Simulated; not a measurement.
# BrI2NLi6, HSE06: a self-consistent calculation at fixed positions

Program: an electronic-structure code (development build), plane waves with its own PAW datasets. The cell is strained, with displaced atoms. It was generated, and needn't be a real material.

## Input

Lengths are in Å, energies in eV and positions fractional. Keys for the starting density, mixing and convergence are left out.

```yaml
crystal:
  lattice:
    - [-0.037778, 4.540064, 4.531198]
    - [4.598405, 0.002609, 4.49081]
    - [4.608684, 4.509955, -0.007669]
  atoms:
    - { symbol: Br, position: [0.001157, 0.000179, 0.997367] }
    - { symbol: I, position: [0.750953, 0.753346, 0.74619] }
    - { symbol: I, position: [0.252849, 0.250305, 0.246269] }
    - { symbol: "N", position: [0.494237, 0.496782, 0.499465] }
    - { symbol: Li, position: [0.686417, 0.314291, 0.681845] }
    - { symbol: Li, position: [0.683845, 0.31745, 0.316679] }
    - { symbol: Li, position: [0.322575, 0.677835, 0.313998] }
    - { symbol: Li, position: [0.317602, 0.681482, 0.68761] }
    - { symbol: Li, position: [0.679106, 0.682832, 0.31949] }
    - { symbol: Li, position: [0.315779, 0.319467, 0.686563] }
kpoints:
  mp_grid: { grid: [2, 2, 2], shift: [0, 0, 0] }
magnetization:
  spin_polarized: false
scf:
  occupations: { method: methfessel_paxton, width: 0.1481 }
hamiltonian:
  pseudopotentials: { kind: paw }
  xc: hse06
basis:
  ecutwfc: 420
```

## Result

The hybrid ran on the mesh above. Its free energy and density were then corrected to a 4×4×4 mesh, by adding the change that a PBE run showed between the two meshes.

- Free energy: -19440.5750 eV per cell, -1944.0575 eV per atom (its zero depends on the PAW datasets)
- Valence electrons: 64
- k-points at the start of the run: 8
- Spin: not polarised

Electrons near each atom are the smooth valence density's integral over a sphere (radii in Å: Br 1.40, I 1.40, N 1.02, Li 1.40). The spheres may overlap, only waves up to 11 Å⁻¹ are summed, and the values aren't ionic charges.

| Atom | Electrons |
|---|---|
| Br 1 | 6.12 |
| I 2 | 15.14 |
| I 3 | 15.14 |
| N 4 | 5.25 |
| Li 5 | 3.53 |
| Li 6 | 3.59 |
| Li 7 | 3.80 |
| Li 8 | 3.43 |
| Li 9 | 3.61 |
| Li 10 | 3.84 |

Long-wave Fourier components of the smooth valence density, as its integral over the cell times exp(-iG·r), in electrons:

| h k l | d, Å | Re | Im |
|---|---|---|---|
| 1 0 0 | 5.299 | -5.63 | -0.19 |
| 0 0 1 | 5.252 | -5.30 | 0.11 |
| 1 1 1 | 5.241 | -5.50 | -0.23 |
| 0 1 0 | 5.236 | -5.22 | -0.15 |
| 0 1 1 | 4.622 | -11.1 | -0.05 |
| 1 0 1 | 4.524 | -11.0 | -0.12 |
| 1 1 0 | 4.515 | -10.9 | 0.81 |
| 1 0 -1 | 3.247 | 27.8 | -0.99 |
| 1 -1 0 | 3.243 | 27.9 | 0.28 |
| 1 1 2 | 3.223 | 27.6 | 0.77 |
| 1 2 1 | 3.213 | 27.7 | 0.31 |
| 2 1 1 | 3.207 | 27.6 | 0.10 |
| 0 1 -1 | 3.184 | 27.4 | -0.74 |
| 1 -1 -1 | 2.790 | -0.38 | -0.04 |

This state isn't known to be the ground state.
